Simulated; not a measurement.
# PSe3Na3, PBE: a self-consistent calculation at fixed positions

Program: an electronic-structure code (development build), plane waves with its own PAW datasets. The cell is a crystal's, with a point defect. It was generated, and needn't be a real material.

## Input

Lengths are in Å, energies in eV and positions fractional. Keys for the starting density, mixing and convergence are left out.

```yaml
crystal:
  lattice:
    - [-3.617129, 3.606584, 3.616568]
    - [3.590828, -3.608025, 3.591708]
    - [3.615535, 3.606431, -3.618009]
  atoms:
    - { symbol: P, position: [0.002194, 0.024733, 0.998223] }
    - { symbol: Se, position: [0.378203, 0.393831, 0.370809] }
    - { symbol: Se, position: [0.009359, 0.030296, 0.624763] }
    - { symbol: Se, position: [0.002374, 0.621854, 0.984074] }
    - { symbol: Na, position: [0.977064, 0.484909, 0.489553] }
    - { symbol: Na, position: [0.498649, 0.000909, 0.501089] }
    - { symbol: Na, position: [0.508018, 0.508963, 0.015915] }
kpoints:
  mp_grid: { grid: [4, 4, 4], shift: [0.5, 0.0, 0.5] }
magnetization:
  spin_polarized: false
scf:
  occupations: { method: fermi_dirac }
  lower_state_search: "off"
hamiltonian:
  pseudopotentials: { kind: paw }
  xc: pbe
total_charge: 2
basis:
  ecutwfc: 420
```

## Result

- Free energy: -21634.7463 eV per cell, -3090.6780 eV per atom (its zero depends on the PAW datasets)
- Energy extrapolated to zero smearing: -21634.6686 eV per cell
- Valence electrons: 78
- k-points at the start of the run: 32
- Spin: not polarised

Electrons near each atom are the smooth valence density's integral over a sphere (radii in Å: P 1.39, Se 1.40, Na 1.40). The spheres may overlap, only waves up to 11 Å⁻¹ are summed, and the values aren't ionic charges.

| Atom | Electrons |
|---|---|
| P 1 | 4.19 |
| Se 2 | 14.79 |
| Se 3 | 14.75 |
| Se 4 | 14.68 |
| Na 5 | 8.16 |
| Na 6 | 8.14 |
| Na 7 | 8.17 |

Long-wave Fourier components of the smooth valence density, as its integral over the cell times exp(-iG·r), in electrons:

| h k l | d, Å | Re | Im |
|---|---|---|---|
| 1 0 -1 | 5.115 | 12.7 | -12.4 |
| 0 1 -1 | 5.100 | -11.2 | 0.14 |
| 1 -1 0 | 5.099 | 12.8 | -6.26 |
| 1 0 0 | 5.098 | 13.0 | -9.21 |
| 0 0 1 | 5.097 | -10.0 | -0.08 |
| 0 1 0 | 5.078 | -11.7 | -2.43 |
| 1 -1 1 | 3.607 | -1.37 | -10.8 |
| 1 1 -1 | 3.604 | -4.33 | -3.08 |
| 1 -1 -1 | 3.603 | -2.46 | -7.92 |
| 1 1 -2 | 2.950 | 2.08 | 16.8 |
| 2 -1 -1 | 2.950 | -10.1 | -13.4 |
| 2 0 -1 | 2.950 | -10.8 | -16.7 |
| 1 0 -2 | 2.950 | -0.96 | 15.6 |
| 2 -1 0 | 2.947 | -9.19 | -15.1 |

This state isn't known to be the ground state.
